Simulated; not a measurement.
# Cs2Cd2Cl6, a composed functional: a self-consistent calculation at fixed positions

Program: an electronic-structure code (development build), plane waves with its own PAW datasets. The cell is a known structure type with other elements put in, then strained and with its atoms displaced. It was generated, and needn't be a real material.

## Input

Lengths are in Å, energies in eV and positions fractional. Keys for the starting density, mixing and convergence are left out.

```yaml
crystal:
  lattice:
    - [3.757428, 6.834596, -0.099854]
    - [-3.617815, 6.75399, 0.074062]
    - [-0.151724, -0.012991, 6.607275]
  atoms:
    - { symbol: Cs, position: [0.313187, 0.353259, 0.649208] }
    - { symbol: Cs, position: [0.665973, 0.677783, 0.131906] }
    - { symbol: Cd, position: [0.007637, 0.983868, 0.3871] }
    - { symbol: Cd, position: [0.97133, 0.011637, 0.864794] }
    - { symbol: Cl, position: [0.298467, 0.862304, 0.665997] }
    - { symbol: Cl, position: [0.179126, 0.152503, 0.151953] }
    - { symbol: Cl, position: [0.851678, 0.325169, 0.632247] }
    - { symbol: Cl, position: [0.691331, 0.146431, 0.12336] }
    - { symbol: Cl, position: [0.81825, 0.850791, 0.608448] }
    - { symbol: Cl, position: [0.139058, 0.68638, 0.123859] }
kpoints:
  mp_grid: { grid: [2, 2, 2], shift: [0, 0, 0] }
magnetization:
  spin_polarized: false
scf:
  occupations: { method: fermi_dirac }
hamiltonian:
  pseudopotentials: { kind: paw }
  xc:
    exchange: pbe
    correlation: pbe
    exx: { coeff: 0.493, omega: 0.151 }
basis:
  ecutwfc: 420
```

## Result

The hybrid ran on the mesh above. Its free energy and density were then corrected to a 3×3×3 mesh, by adding the change that a PBE run showed between the two meshes.

- Free energy: -34386.0802 eV per cell, -3438.6080 eV per atom (its zero depends on the PAW datasets)
- Valence electrons: 100
- k-points at the start of the run: 8
- Spin: not polarised

Electrons near each atom are the smooth valence density's integral over a sphere (radii in Å: Cs 1.40, Cd 1.40, Cl 1.28). The spheres may overlap, only waves up to 11 Å⁻¹ are summed, and the values aren't ionic charges.

| Atom | Electrons |
|---|---|
| Cs 1 | 6.68 |
| Cs 2 | 6.68 |
| Cd 3 | 18.50 |
| Cd 4 | 18.57 |
| Cl 5 | 6.26 |
| Cl 6 | 6.22 |
| Cl 7 | 6.25 |
| Cl 8 | 6.26 |
| Cl 9 | 6.24 |
| Cl 10 | 6.25 |

Long-wave Fourier components of the smooth valence density, as its integral over the cell times exp(-iG·r), in electrons:

| h k l | d, Å | Re | Im |
|---|---|---|---|
| 1 1 0 | 6.793 | 34.8 | 3.08 |
| 0 0 1 | 6.602 | -0.83 | 2.30 |
| 1 0 0 | 6.535 | 38.4 | 2.04 |
| 0 1 0 | 6.420 | 38.4 | 1.04 |
| 1 0 -1 | 4.747 | -2.67 | 1.19 |
| 1 1 -1 | 4.742 | -0.23 | -2.26 |
| 1 1 1 | 4.727 | -1.52 | 3.24 |
| 0 1 1 | 4.695 | 2.03 | 0.17 |
| 1 0 1 | 4.548 | -3.55 | 3.50 |
| 0 1 -1 | 4.516 | -4.32 | -1.16 |
| 2 1 0 | 3.895 | 29.6 | 4.59 |
| 1 2 0 | 3.822 | 29.7 | 2.07 |
| 1 -1 0 | 3.684 | 29.4 | 1.96 |
| 2 2 0 | 3.397 | 12.2 | 4.90 |

This state isn't known to be the ground state.
